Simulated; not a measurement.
# BrSb2C6, PBE: a self-consistent calculation at fixed positions

Program: an electronic-structure code (development build), plane waves with its own PAW datasets. The cell is a known structure type with other elements put in, at an estimated volume. It was generated, and needn't be a real material.

## Input

Lengths are in Å, energies in eV and positions fractional. Keys for the starting density, mixing and convergence are left out.

```yaml
crystal:
  lattice:
    - [5.382713, 0.0, 0.0]
    - [-2.691351, 4.661563, 0.0]
    - [0.0, 0.0, 4.820579]
  atoms:
    - { symbol: Br, position: [0.0, 0.0, 0.0] }
    - { symbol: Sb, position: [0.33333, 0.66667, 0.5] }
    - { symbol: Sb, position: [0.66667, 0.33333, 0.5] }
    - { symbol: C, position: [0.3565, 0.0, 0.2677] }
    - { symbol: C, position: [0.0, 0.3565, 0.2677] }
    - { symbol: C, position: [0.6435, 0.6435, 0.2677] }
    - { symbol: C, position: [0.0, 0.6435, 0.7323] }
    - { symbol: C, position: [0.6435, 0.0, 0.7323] }
    - { symbol: C, position: [0.3565, 0.3565, 0.7323] }
kpoints:
  mp_grid: { grid: [4, 4, 4], shift: [0.0, 0.0, 0.0] }
magnetization:
  spin_polarized: false
scf:
  occupations: { method: fermi_dirac }
  lower_state_search: "off"
hamiltonian:
  pseudopotentials: { kind: paw }
  xc: pbe
basis:
  ecutwfc: 420
```

## Result

- Free energy: -17228.1474 eV per cell, -1914.2386 eV per atom (its zero depends on the PAW datasets)
- Energy extrapolated to zero smearing: -17228.0513 eV per cell
- Valence electrons: 61
- k-points at the start of the run: 13
- Spin: not polarised

Electrons near each atom are the smooth valence density's integral over a sphere (radii in Å: Br 1.40, Sb 1.40, C 1.06). The spheres may overlap, only waves up to 11 Å⁻¹ are summed, and the values aren't ionic charges.

| Atom | Electrons |
|---|---|
| Br 1 | 5.99 |
| Sb 2 | 14.11 |
| Sb 3 | 14.11 |
| C 4 | 3.60 |
| C 5 | 3.60 |
| C 6 | 3.60 |
| C 7 | 3.60 |
| C 8 | 3.60 |
| C 9 | 3.60 |

Long-wave Fourier components of the smooth valence density, as its integral over the cell times exp(-iG·r), in electrons:

| h k l | d, Å | Re | Im |
|---|---|---|---|
| 0 0 1 | 4.821 | -20.8 | 0.00 |
| 0 1 0 | 4.662 | -8.54 | 0.00 |
| 1 0 0 | 4.662 | -8.54 | 0.00 |
| 1 -1 0 | 4.662 | -8.54 | 0.00 |
| 0 1 1 | 3.351 | 12.8 | 0.00 |
| 0 1 -1 | 3.351 | 12.8 | 0.00 |
| 1 0 1 | 3.351 | 12.8 | 0.00 |
| 1 0 -1 | 3.351 | 12.8 | 0.00 |
| 1 -1 1 | 3.351 | 12.8 | 0.00 |
| 1 -1 -1 | 3.351 | 12.8 | 0.00 |
| 1 -2 0 | 2.691 | 12.3 | 0.00 |
| 1 1 0 | 2.691 | 12.3 | 0.00 |
| 2 -1 0 | 2.691 | 12.3 | 0.00 |
| 0 0 2 | 2.410 | 6.23 | 0.00 |

This state isn't known to be the ground state.
